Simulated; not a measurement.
# Zn2P2Ca, a composed functional: a self-consistent calculation at fixed positions

Program: an electronic-structure code (development build), plane waves with its own PAW datasets. The cell is strained, with displaced atoms. It was generated, and needn't be a real material.

## Input

Lengths are in Å, energies in eV and positions fractional. Keys for the starting density, mixing and convergence are left out.

```yaml
crystal:
  lattice:
    - [2.048269, 3.370557, -0.10343]
    - [-2.100701, 3.400829, -0.0547]
    - [-0.082496, -0.154557, 7.024181]
  atoms:
    - { symbol: Zn, position: [0.294489, 0.305373, 0.625998] }
    - { symbol: Zn, position: [0.64041, 0.701333, 0.376088] }
    - { symbol: P, position: [0.325942, 0.350938, 0.280846] }
    - { symbol: P, position: [0.67771, 0.624533, 0.719728] }
    - { symbol: Ca, position: [0.050441, 0.986211, 0.001991] }
kpoints:
  mp_grid: { grid: [3, 3, 2], shift: [0, 0, 0] }
magnetization:
  spin_polarized: false
scf:
  occupations: { method: fermi_dirac }
hamiltonian:
  pseudopotentials: { kind: paw }
  xc:
    exchange: pbe
    correlation: pbe
    exx: { coeff: 0.363, omega: 0.267 }
basis:
  ecutwfc: 420
```

## Result

The hybrid ran on the mesh above. Its free energy and density were then corrected to a 5×5×3 mesh, by adding the change that a PBE run showed between the two meshes.

- Free energy: -9972.2868 eV per cell, -1994.4574 eV per atom (its zero depends on the PAW datasets)
- Valence electrons: 44
- k-points at the start of the run: 10
- Spin: not polarised

Electrons near each atom are the smooth valence density's integral over a sphere (radii in Å: Zn 1.40, P 1.39, Ca 1.40). The spheres may overlap, only waves up to 11 Å⁻¹ are summed, and the values aren't ionic charges.

| Atom | Electrons |
|---|---|
| Zn 1 | 11.42 |
| Zn 2 | 11.43 |
| P 3 | 4.72 |
| P 4 | 4.71 |
| Ca 5 | 8.37 |

Long-wave Fourier components of the smooth valence density, as its integral over the cell times exp(-iG·r), in electrons:

| h k l | d, Å | Re | Im |
|---|---|---|---|
| 0 0 1 | 7.017 | -8.64 | 0.00 |
| 0 1 0 | 3.561 | -2.92 | 0.41 |
| 1 0 0 | 3.511 | -4.58 | -3.65 |
| 0 0 2 | 3.509 | 1.61 | -0.14 |
| 1 1 0 | 3.383 | -8.00 | -3.77 |
| 1 0 -1 | 3.197 | 4.62 | -2.90 |
| 0 1 -1 | 3.180 | 1.71 | 0.98 |
| 0 1 1 | 3.171 | 18.8 | -0.19 |
| 1 1 -1 | 3.103 | 19.2 | 1.77 |
| 1 0 1 | 3.086 | 18.3 | 1.40 |
| 1 1 1 | 2.994 | 8.47 | -1.18 |
| 1 0 -2 | 2.538 | 18.1 | 1.58 |
| 0 1 -2 | 2.504 | 19.8 | 0.47 |
| 0 1 2 | 2.495 | -7.78 | 0.94 |

This state isn't known to be the ground state.
